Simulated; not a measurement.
# Mn4Br12Cs4, r2SCAN +U: a self-consistent calculation at fixed positions

Program: an electronic-structure code (development build), plane waves with its own PAW datasets. The cell is disordered. It was generated, and needn't be a real material.

## Input

Lengths are in Å, energies in eV and positions fractional. Keys for the starting density, mixing and convergence are left out.

```yaml
crystal:
  lattice:
    - [9.16908, 1.482271, 0.827712]
    - [1.484208, 9.913287, -0.558108]
    - [0.198664, -0.995642, 7.724192]
  atoms:
    - { symbol: Mn, position: [0.48372, 0.663864, 0.265009], spin: 4.5 }
    - { symbol: Mn, position: [0.63537, 0.818776, 0.815053], spin: 4.5 }
    - { symbol: Mn, position: [0.976095, 0.284011, 0.365166], spin: 4.5 }
    - { symbol: Mn, position: [0.148743, 0.741108, 0.770897], spin: 4.5 }
    - { symbol: Br, position: [0.767247, 0.590952, 0.032947], spin: 0.0 }
    - { symbol: Br, position: [0.29418, 0.521391, 0.083714], spin: 0.0 }
    - { symbol: Br, position: [0.873718, 0.818311, 0.017049], spin: 0.0 }
    - { symbol: Br, position: [0.403452, 0.073002, 0.022342], spin: 0.0 }
    - { symbol: Br, position: [0.754112, 0.143134, 0.513562], spin: 0.0 }
    - { symbol: Br, position: [0.732571, 0.679523, 0.448394], spin: 0.0 }
    - { symbol: Br, position: [0.832605, 0.984954, 0.767606], spin: 0.0 }
    - { symbol: Br, position: [0.355766, 0.814395, 0.996907], spin: 0.0 }
    - { symbol: Br, position: [0.979987, 0.187811, 0.807238], spin: 0.0 }
    - { symbol: Br, position: [0.163783, 0.458284, 0.572286], spin: 0.0 }
    - { symbol: Br, position: [0.198688, 0.299625, 0.926941], spin: 0.0 }
    - { symbol: Br, position: [0.01358, 0.530472, 0.247688], spin: 0.0 }
    - { symbol: Cs, position: [0.537341, 0.492468, 0.687002], spin: 0.0 }
    - { symbol: Cs, position: [0.082366, 0.861661, 0.361034], spin: 0.0 }
    - { symbol: Cs, position: [0.649836, 0.274394, 0.131009], spin: 0.0 }
    - { symbol: Cs, position: [0.420492, 0.046064, 0.540759], spin: 0.0 }
kpoints:
  mp_grid: { grid: [2, 2, 3], shift: [0.0, 0.5, 0.5] }
magnetization:
  spin_polarized: true
scf:
  occupations: { method: cold, width: 0.011 }
  lower_state_search: full
hamiltonian:
  pseudopotentials: { kind: paw }
  xc: r2scan
  hubbard:
    projectors: all-electron-ortho-atomic
    sites: [{ species: Mn, l: d, u: 6.05, j: 0.54 }]
basis:
  ecutwfc: 500
```

## Result

- Free energy: -71881.5182 eV per cell, -3594.0759 eV per atom (its zero depends on the PAW datasets)
- Energy extrapolated to zero smearing: -71881.5182 eV per cell
- Valence electrons: 180
- k-points at the start of the run: 6
- Spin: collinear
- Total spin moment of the cell: about 10.0 μB

Electrons near each atom are the smooth valence density's integral over a sphere (radii in Å: Mn 1.40, Br 1.40, Cs 1.40). The spheres may overlap, only waves up to 11 Å⁻¹ are summed, and the values aren't ionic charges. The spin moments are the program's own, from other spheres that don't overlap.

| Atom | Electrons | Spin moment, μB |
|---|---|---|
| Mn 1 | 13.54 | 4.92 |
| Mn 2 | 13.50 | 4.78 |
| Mn 3 | 13.45 | 5.05 |
| Mn 4 | 13.49 | -5.00 |
| Br 5 | 6.11 | -0.05 |
| Br 6 | 6.09 | -0.06 |
| Br 7 | 6.13 | -0.17 |
| Br 8 | 6.14 | 0.05 |
| Br 9 | 6.14 | -0.02 |
| Br 10 | 6.07 | -0.04 |
| Br 11 | 6.14 | -0.22 |
| Br 12 | 6.17 | 0.01 |
| Br 13 | 6.01 | 0.07 |
| Br 14 | 6.07 | -0.02 |
| Br 15 | 6.02 | 0.09 |
| Br 16 | 6.15 | -0.15 |
| Cs 17 | 6.70 | 0.00 |
| Cs 18 | 6.70 | 0.00 |
| Cs 19 | 6.69 | 0.01 |
| Cs 20 | 6.68 | 0.01 |

Long-wave Fourier components of the smooth valence density, as the integral over the cell of the density times exp(-iG·r), in electrons:

| h k l | d, Å | Re | Im |
|---|---|---|---|
| 0 1 0 | 9.359 | -6.99 | 23.1 |
| 1 0 0 | 8.796 | 1.90 | 3.44 |
| 1 1 0 | 7.771 | 0.13 | -9.88 |
| 0 0 1 | 7.574 | 8.01 | 3.90 |
| 0 1 -1 | 6.629 | 12.1 | -6.40 |
| 1 0 1 | 6.237 | -10.7 | -4.26 |
| 1 -1 0 | 5.579 | -3.06 | 26.9 |
| 1 1 -1 | 5.542 | 12.6 | 10.4 |
| 0 1 1 | 5.350 | -9.49 | 33.3 |
| 1 0 -1 | 5.345 | -11.7 | -3.86 |
| 1 1 1 | 5.313 | -25.7 | 0.92 |
| 1 -1 1 | 5.076 | 5.55 | -0.06 |
| 1 2 0 | 4.821 | -9.45 | 9.67 |
| 0 2 0 | 4.680 | -28.2 | -3.52 |

This state isn't known to be the ground state.
